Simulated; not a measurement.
# BrNC7H4, a composed functional: a self-consistent calculation at fixed positions

Program: an electronic-structure code (development build), plane waves with its own PAW datasets. The cell is a known structure type with other elements put in, at an estimated volume, with no exact symmetry. It was generated, and needn't be a real material.

## Input

Lengths are in Å, energies in eV and positions fractional. Keys for the starting density, mixing and convergence are left out.

```yaml
crystal:
  lattice:
    - [4.86788204, 4.30976416, 0.00324811]
    - [4.83812601, -4.27661275, -0.03433365]
    - [0.03635483, -0.01809312, -4.19581125]
  atoms:
    - { symbol: Br, position: [0.265951, 0.276847, 0.991438] }
    - { symbol: "N", position: [0.588592, 0.590598, 0.166176] }
    - { symbol: C, position: [0.085755, 0.075941, 0.780167] }
    - { symbol: C, position: [0.149746, 0.883371, 0.706353] }
    - { symbol: C, position: [0.878901, 0.164512, 0.710629] }
    - { symbol: H, position: [0.310274, 0.82102, 0.786173] }
    - { symbol: H, position: [0.81901, 0.31665, 0.774752] }
    - { symbol: C, position: [0.046044, 0.75014, 0.576147] }
    - { symbol: C, position: [0.748169, 0.041665, 0.541282] }
    - { symbol: H, position: [0.09377, 0.59274, 0.49994] }
    - { symbol: H, position: [0.599934, 0.098018, 0.516327] }
    - { symbol: C, position: [0.827379, 0.816545, 0.455244] }
    - { symbol: C, position: [0.704961, 0.665366, 0.293775] }
kpoints:
  mp_grid: { grid: [3, 3, 4], shift: [0.5, 0.0, 0.5] }
magnetization:
  spin_polarized: false
scf:
  occupations: { method: cold, width: 0.0291 }
  lower_state_search: "off"
hamiltonian:
  pseudopotentials: { kind: paw }
  xc: { exchange: pbe, correlation: vwn5 }
basis:
  ecutwfc: 420
```

## Result

- Free energy: -5070.3248 eV per cell, -390.0250 eV per atom (its zero depends on the PAW datasets)
- Energy extrapolated to zero smearing: -5070.3248 eV per cell
- Valence electrons: 44
- k-points at the start of the run: 18
- Spin: not polarised

Electrons near each atom are the smooth valence density's integral over a sphere (radii in Å: Br 1.40, N 1.02, C 1.06, H 0.66). The spheres may overlap, only waves up to 11 Å⁻¹ are summed, and the values aren't ionic charges.

| Atom | Electrons |
|---|---|
| Br 1 | 6.05 |
| N 2 | 5.45 |
| C 3 | 4.53 |
| C 4 | 5.07 |
| C 5 | 4.62 |
| H 6 | 0.84 |
| H 7 | 0.93 |
| C 8 | 4.72 |
| C 9 | 4.51 |
| H 10 | 0.89 |
| H 11 | 1.01 |
| C 12 | 4.31 |
| C 13 | 5.11 |

Long-wave Fourier components of the smooth valence density, as its integral over the cell times exp(-iG·r), in electrons:

| h k l | d, Å | Re | Im |
|---|---|---|---|
| 1 0 0 | 6.453 | 7.19 | 3.44 |
| 0 1 0 | 6.409 | 5.75 | 3.30 |
| 1 1 0 | 4.853 | 3.24 | -0.03 |
| 1 -1 0 | 4.293 | 11.7 | -0.82 |
| 0 0 1 | 4.196 | -4.93 | 5.53 |
| 0 1 1 | 3.534 | -0.42 | 2.68 |
| 1 0 1 | 3.520 | 0.43 | 2.33 |
| 1 0 -1 | 3.515 | -12.0 | -17.4 |
| 0 1 -1 | 3.487 | -11.2 | -17.0 |
| 2 0 0 | 3.227 | -5.29 | -5.68 |
| 0 2 0 | 3.204 | -4.57 | -5.65 |
| 1 1 1 | 3.193 | -3.70 | -0.34 |
| 1 1 -1 | 3.155 | -0.24 | -15.7 |
| 2 1 0 | 3.034 | 3.21 | 3.87 |

This state isn't known to be the ground state.
